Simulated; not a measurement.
# La2S2Cs2, PBE: a self-consistent calculation at fixed positions

Program: an electronic-structure code (development build), plane waves with its own PAW datasets. The cell is a known structure type with other elements put in, then strained and with its atoms displaced. It was generated, and needn't be a real material.

## Input

Lengths are in Å, energies in eV and positions fractional. Keys for the starting density, mixing and convergence are left out.

```yaml
crystal:
  lattice:
    - [4.812505, 0.021201, -0.138236]
    - [0.021201, 4.776782, 0.174514]
    - [-0.226696, 0.286188, 7.593321]
  atoms:
    - { symbol: La, position: [0.994723, 0.989934, 0.00203] }
    - { symbol: La, position: [0.516431, 0.486307, 0.007554] }
    - { symbol: S, position: [0.986538, 0.509843, 0.192793] }
    - { symbol: S, position: [0.488575, 0.006386, 0.803647] }
    - { symbol: Cs, position: [0.967438, 0.497624, 0.657325] }
    - { symbol: Cs, position: [0.515507, 0.992885, 0.356083] }
kpoints:
  mp_grid: { grid: [4, 4, 3], shift: [0.0, 0.5, 0.0] }
magnetization:
  spin_polarized: false
scf:
  occupations: { method: methfessel_paxton, width: 0.011 }
  lower_state_search: "off"
hamiltonian:
  pseudopotentials: { kind: paw }
  xc: pbe
basis:
  ecutwfc: 420
```

## Result

- Free energy: -25649.4424 eV per cell, -4274.9071 eV per atom (its zero depends on the PAW datasets)
- Energy extrapolated to zero smearing: -25649.4423 eV per cell
- Valence electrons: 52
- k-points at the start of the run: 24
- Spin: not polarised

Electrons near each atom are the smooth valence density's integral over a sphere (radii in Å: La 1.40, S 1.32, Cs 1.40). The spheres may overlap, only waves up to 11 Å⁻¹ are summed, and the values aren't ionic charges.

| Atom | Electrons |
|---|---|
| La 1 | 8.54 |
| La 2 | 8.54 |
| S 3 | 5.51 |
| S 4 | 5.44 |
| Cs 5 | 6.74 |
| Cs 6 | 6.74 |

Long-wave Fourier components of the smooth valence density, as its integral over the cell times exp(-iG·r), in electrons:

| h k l | d, Å | Re | Im |
|---|---|---|---|
| 0 0 1 | 7.568 | 13.5 | -0.15 |
| 1 0 0 | 4.806 | -0.10 | 2.74 |
| 0 1 0 | 4.767 | 0.03 | 0.09 |
| 0 1 1 | 4.176 | 0.21 | -0.15 |
| 1 0 -1 | 4.170 | 0.33 | -0.33 |
| 1 0 1 | 3.953 | 0.63 | 0.33 |
| 0 1 -1 | 3.904 | -0.92 | -0.31 |
| 0 0 2 | 3.784 | 3.05 | -0.61 |
| 1 1 0 | 3.405 | -4.05 | -0.40 |
| 1 -1 0 | 3.364 | -3.99 | -2.10 |
| 1 -1 -1 | 3.187 | 9.93 | -0.76 |
| 1 1 1 | 3.119 | 11.1 | 0.18 |
| 1 1 -1 | 3.092 | 9.50 | 0.92 |
| 0 1 2 | 3.078 | 0.42 | 9.59 |

This state isn't known to be the ground state.
